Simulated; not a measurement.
# Co2O4H2Ni5, a composed functional +U: a self-consistent calculation at fixed positions

Program: an electronic-structure code (development build), plane waves with its own PAW datasets. The cell is a stack of two films. It was generated, and needn't be a real material.

## Input

Lengths are in Å, energies in eV and positions fractional. Keys for the starting density, mixing and convergence are left out.

```yaml
crystal:
  lattice:
    - [2.787261, 0.043148, 0.027428]
    - [1.447583, 3.47079, -0.022351]
    - [0.142076, -0.1494, 13.982461]
  atoms:
    - { symbol: Co, position: [0.261433, 0.890057, 0.048892], spin: 3.0 }
    - { symbol: Co, position: [0.814337, 0.800394, 0.303854], spin: 3.0 }
    - { symbol: O, position: [0.678546, 0.085081, 0.147958] }
    - { symbol: O, position: [0.230449, 0.996256, 0.410543] }
    - { symbol: O, position: [0.413063, 0.63028, 0.205763] }
    - { symbol: O, position: [0.971573, 0.547276, 0.460371] }
    - { symbol: H, position: [0.556762, 0.35825, 0.178618] }
    - { symbol: H, position: [0.08202, 0.269507, 0.429398] }
    - { symbol: Ni, position: [0.938819, 0.737905, 0.561548], spin: 2.0 }
    - { symbol: Ni, position: [0.309604, 0.058383, 0.64522], spin: 2.0 }
    - { symbol: Ni, position: [0.642342, 0.395077, 0.738945], spin: 2.0 }
    - { symbol: Ni, position: [0.967447, 0.733753, 0.826595], spin: 2.0 }
    - { symbol: Ni, position: [0.28756, 0.07557, 0.915608], spin: 2.0 }
kpoints:
  mp_grid: { grid: [7, 5, 2], shift: [0.0, 0.5, 0.0] }
magnetization:
  spin_polarized: true
scf:
  occupations: { method: fermi_dirac, width: 0.1387 }
hamiltonian:
  pseudopotentials: { kind: paw }
  xc: { exchange: b88, correlation: lda }
  hubbard:
    projectors: all-electron-ortho-atomic
    sites:
      - { species: Co, l: d, u_eff: 5.68 }
      - { species: Ni, l: d, u_eff: 4.29 }
basis:
  ecutwfc: 420
```

## Result

- Free energy: -42028.3543 eV per cell, -3232.9503 eV per atom (its zero depends on the PAW datasets)
- Energy extrapolated to zero smearing: -42028.1825 eV per cell
- Valence electrons: 150
- k-points at the start of the run: 36
- Spin: collinear
- Total spin moment of the cell: about 8.6 μB

Electrons near each atom are the smooth valence density's integral over a sphere (radii in Å: Co 1.39, O 0.95, H 0.66, Ni 1.38). The spheres may overlap, only waves up to 11 Å⁻¹ are summed, and the values aren't ionic charges. The spin moments are the program's own, from other spheres that don't overlap.

| Atom | Electrons | Spin moment, μB |
|---|---|---|
| Co 1 | 16.56 | 2.36 |
| Co 2 | 16.30 | 2.49 |
| O 3 | 5.80 | -0.07 |
| O 4 | 5.82 | -0.05 |
| O 5 | 5.85 | -0.08 |
| O 6 | 5.94 | 0.00 |
| H 7 | 1.41 | 0.00 |
| H 8 | 1.44 | 0.00 |
| Ni 9 | 19.03 | 0.63 |
| Ni 10 | 18.13 | 0.85 |
| Ni 11 | 18.01 | 0.81 |
| Ni 12 | 18.11 | 0.56 |
| Ni 13 | 18.00 | 0.90 |

Long-wave Fourier components of the smooth valence density, as its integral over the cell times exp(-iG·r), in electrons:

| h k l | d, Å | Re | Im |
|---|---|---|---|
| 0 0 1 | 13.978 | -0.66 | 25.9 |
| 0 0 2 | 6.989 | -8.78 | -1.71 |
| 0 0 3 | 4.659 | 3.45 | 7.35 |
| 0 0 4 | 3.494 | -6.35 | -14.0 |
| 0 1 0 | 3.447 | 27.5 | 30.7 |
| 0 1 -1 | 3.364 | 0.66 | -2.10 |
| 0 1 1 | 3.330 | 27.5 | -10.3 |
| 0 1 -2 | 3.119 | 24.8 | 8.37 |
| 0 1 2 | 3.066 | 12.3 | 1.00 |
| 0 1 -3 | 2.800 | 34.8 | -26.2 |
| 0 0 5 | 2.796 | -4.53 | -4.49 |
| 0 1 3 | 2.743 | 9.21 | 5.32 |
| 1 1 0 | 2.612 | -14.9 | -1.01 |
| 1 1 1 | 2.572 | 19.5 | -14.7 |

A later search on this cell and these settings reached a state 4.1 meV per atom lower, so the state above isn't the ground state.
